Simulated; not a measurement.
# PrBRh3, PBE: a self-consistent calculation at fixed positions

Program: an electronic-structure code (development build), plane waves with its own PAW datasets. The cell is strained, with displaced atoms. It was generated, and needn't be a real material.

## Input

Lengths are in Å, energies in eV and positions fractional. Keys for the starting density, mixing and convergence are left out.

```yaml
crystal:
  lattice:
    - [4.130179, 0.014085, -0.038683]
    - [0.014085, 4.054169, -0.031947]
    - [-0.038683, -0.031947, 4.154397]
  atoms:
    - { symbol: Pr, position: [0.948642, 0.024657, 0.00639] }
    - { symbol: B, position: [0.507013, 0.520649, 0.507668] }
    - { symbol: Rh, position: [0.065479, 0.482974, 0.502772] }
    - { symbol: Rh, position: [0.468563, 0.034953, 0.504823] }
    - { symbol: Rh, position: [0.543824, 0.539576, 0.017835] }
kpoints:
  mp_grid: { grid: [4, 5, 4], shift: [0.5, 0.5, 0.0] }
magnetization:
  spin_polarized: true
scf:
  occupations: { method: fermi_dirac }
hamiltonian:
  pseudopotentials: { kind: paw }
  xc: pbe
basis:
  ecutwfc: 420
```

## Result

- Free energy: -26300.9804 eV per cell, -5260.1961 eV per atom (its zero depends on the PAW datasets)
- Energy extrapolated to zero smearing: -26300.8661 eV per cell
- Valence electrons: 67
- k-points at the start of the run: 40
- Spin: collinear
- Total spin moment of the cell: about 1.4 μB

Electrons near each atom are the smooth valence density's integral over a sphere (radii in Å: Pr 1.40, B 1.15, Rh 1.40). The spheres may overlap, only waves up to 11 Å⁻¹ are summed, and the values aren't ionic charges. The spin moments are the program's own, from other spheres that don't overlap.

| Atom | Electrons | Spin moment, μB |
|---|---|---|
| Pr 1 | 10.77 | 1.56 |
| B 2 | 3.84 | 0.00 |
| Rh 3 | 16.82 | -0.08 |
| Rh 4 | 16.79 | -0.08 |
| Rh 5 | 16.70 | -0.10 |

Long-wave Fourier components of the smooth valence density, as the integral over the cell of the density times exp(-iG·r), in electrons:

| h k l | d, Å | Re | Im |
|---|---|---|---|
| 0 0 1 | 4.154 | -7.16 | -1.09 |
| 1 0 0 | 4.130 | -7.84 | -1.63 |
| 0 1 0 | 4.054 | -6.97 | -2.02 |
| 1 0 -1 | 2.956 | -3.45 | 10.2 |
| 0 1 -1 | 2.924 | -3.64 | 4.00 |
| 1 1 0 | 2.903 | -4.83 | -1.14 |
| 1 0 1 | 2.902 | -2.44 | 11.5 |
| 1 -1 0 | 2.883 | -2.16 | 3.24 |
| 0 1 1 | 2.879 | -3.00 | 5.92 |
| 1 1 -1 | 2.407 | 27.5 | -4.99 |
| 1 -1 -1 | 2.371 | 25.7 | 1.96 |
| 1 -1 1 | 2.366 | 25.7 | -0.85 |
| 1 1 1 | 2.353 | 25.7 | -7.49 |
| 0 0 2 | 2.077 | 24.2 | -2.52 |

This state isn't known to be the ground state. An open f shell has many self-consistent states, and a run often ends in a higher one.
